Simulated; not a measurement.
# RbIn4As3, a composed functional: a self-consistent calculation at fixed positions

Program: an electronic-structure code (development build), plane waves with its own PAW datasets. The cell is a known structure type with other elements put in, at an estimated volume. It was generated, and needn't be a real material.

## Input

Lengths are in Å, energies in eV and positions fractional. Keys for the starting density, mixing and convergence are left out.

```yaml
crystal:
  lattice:
    - [4.551875, 0.0, 0.0]
    - [0.0, 4.551875, 0.0]
    - [0.0, 0.0, 11.514483]
  atoms:
    - { symbol: Rb, position: [0.0, 0.0, 0.5] }
    - { symbol: In, position: [0.0, 0.5, 0.15487] }
    - { symbol: In, position: [0.5, 0.0, 0.15487] }
    - { symbol: In, position: [0.0, 0.5, 0.84513] }
    - { symbol: In, position: [0.5, 0.0, 0.84513] }
    - { symbol: As, position: [0.5, 0.5, 0.28373] }
    - { symbol: As, position: [0.5, 0.5, 0.71627] }
    - { symbol: As, position: [0.0, 0.0, 0.0] }
kpoints:
  mp_grid: { grid: [3, 3, 1], shift: [0, 0, 0] }
magnetization:
  spin_polarized: false
scf:
  occupations: { method: cold, width: 0.0464 }
hamiltonian:
  pseudopotentials: { kind: paw }
  xc: { preset: r2scan0, exx: 0.321 }
basis:
  ecutwfc: 500
```

## Result

The hybrid ran on the mesh above. Its free energy and density were then corrected to a 4×4×2 mesh, by adding the change that an r2SCAN run showed between the two meshes.

- Free energy: -40314.1998 eV per cell, -5039.2750 eV per atom (its zero depends on the PAW datasets)
- Valence electrons: 106
- k-points at the start of the run: 3
- Spin: not polarised

Electrons near each atom are the smooth valence density's integral over a sphere (radii in Å: Rb 1.40, In 1.40, As 1.40). The spheres may overlap, only waves up to 11 Å⁻¹ are summed, and the values aren't ionic charges.

| Atom | Electrons |
|---|---|
| Rb 1 | 7.43 |
| In 2 | 11.47 |
| In 3 | 11.47 |
| In 4 | 11.47 |
| In 5 | 11.47 |
| As 6 | 14.06 |
| As 7 | 14.06 |
| As 8 | 14.03 |

Long-wave Fourier components of the smooth valence density, as its integral over the cell times exp(-iG·r), in electrons:

| h k l | d, Å | Re | Im |
|---|---|---|---|
| 0 0 1 | 11.514 | 28.0 | 0.00 |
| 0 0 2 | 5.757 | -20.0 | 0.00 |
| 0 1 0 | 4.552 | -6.46 | 0.00 |
| 1 0 0 | 4.552 | -6.46 | 0.00 |
| 0 1 1 | 4.233 | 11.5 | 0.00 |
| 0 1 -1 | 4.233 | 11.5 | 0.00 |
| 1 0 1 | 4.233 | 11.5 | 0.00 |
| 1 0 -1 | 4.233 | 11.5 | 0.00 |
| 0 0 3 | 3.838 | -15.2 | 0.00 |
| 0 1 2 | 3.571 | 36.6 | 0.00 |
| 0 1 -2 | 3.571 | 36.6 | 0.00 |
| 1 0 2 | 3.571 | 36.6 | 0.00 |
| 1 0 -2 | 3.571 | 36.6 | 0.00 |
| 1 1 0 | 3.219 | 4.10 | 0.00 |

This state isn't known to be the ground state.
